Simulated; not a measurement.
# TbO4BrBi2, a composed functional +U: a self-consistent calculation at fixed positions

Program: an electronic-structure code (development build), plane waves with its own PAW datasets. The cell is strained, with displaced atoms. It was generated, and needn't be a real material.

## Input

Lengths are in Å, energies in eV and positions fractional. Keys for the starting density, mixing and convergence are left out.

```yaml
crystal:
  lattice:
    - [3.902548, -0.035785, -0.024436]
    - [-0.035785, 3.90088, 0.003357]
    - [-0.057669, 0.007923, 9.142887]
  atoms:
    - { symbol: Tb, position: [0.01438, 0.072843, 0.990788] }
    - { symbol: O, position: [0.471423, 0.027673, 0.841325] }
    - { symbol: O, position: [0.997845, 0.515004, 0.858106] }
    - { symbol: O, position: [0.516765, 0.978334, 0.161475] }
    - { symbol: O, position: [0.994315, 0.497329, 0.141305] }
    - { symbol: Br, position: [0.991987, 0.00426, 0.50687] }
    - { symbol: Bi, position: [0.495627, 0.537615, 0.7135] }
    - { symbol: Bi, position: [0.514005, 0.465222, 0.253413] }
kpoints:
  mp_grid: { grid: [5, 5, 2], shift: [0.5, 0.0, 0.0] }
magnetization:
  spin_polarized: false
scf:
  occupations: { method: gaussian, width: 0.2242 }
hamiltonian:
  pseudopotentials: { kind: paw }
  xc: { exchange: r2scan, correlation: pbesol }
  hubbard:
    projectors: all-electron-ortho-atomic
    sites: [{ species: Tb, l: f, u: 4.71, j: 0.62 }]
basis:
  ecutwfc: 500
```

## Result

- Free energy: -39900.0985 eV per cell, -4987.5123 eV per atom (its zero depends on the PAW datasets)
- Energy extrapolated to zero smearing: -39900.0985 eV per cell
- Valence electrons: 80
- k-points at the start of the run: 26
- Spin: not polarised

Electrons near each atom are the smooth valence density's integral over a sphere (radii in Å: Tb 1.40, O 0.95, Br 1.40, Bi 1.40). The spheres may overlap, only waves up to 11 Å⁻¹ are summed, and the values aren't ionic charges.

| Atom | Electrons |
|---|---|
| Tb 1 | 16.89 |
| O 2 | 5.74 |
| O 3 | 5.75 |
| O 4 | 5.80 |
| O 5 | 5.80 |
| Br 6 | 6.13 |
| Bi 7 | 12.56 |
| Bi 8 | 12.84 |

Eigenvalues of the Hubbard occupation matrices (for one spin):

- Tb 1 4f: 0.01 0.01 0.03 1.00 1.00 1.00 1.00

Long-wave Fourier components of the smooth valence density, as its integral over the cell times exp(-iG·r), in electrons:

| h k l | d, Å | Re | Im |
|---|---|---|---|
| 0 0 1 | 9.142 | 21.5 | 0.89 |
| 0 0 2 | 4.571 | -7.93 | -2.90 |
| 1 0 0 | 3.902 | -1.53 | -0.56 |
| 0 1 0 | 3.900 | -2.62 | -5.75 |
| 1 0 -1 | 3.605 | 10.2 | -2.64 |
| 0 1 1 | 3.590 | 6.38 | -4.87 |
| 0 1 -1 | 3.586 | 12.1 | -7.00 |
| 1 0 1 | 3.572 | 15.0 | -0.11 |
| 0 0 3 | 3.047 | -3.17 | 4.47 |
| 1 0 -2 | 2.986 | 29.7 | -5.37 |
| 0 1 2 | 2.969 | 27.6 | -1.09 |
| 0 1 -2 | 2.965 | 23.1 | -8.97 |
| 1 0 2 | 2.950 | 31.9 | 2.78 |
| 1 -1 0 | 2.784 | 9.49 | 2.79 |

This state isn't known to be the ground state.
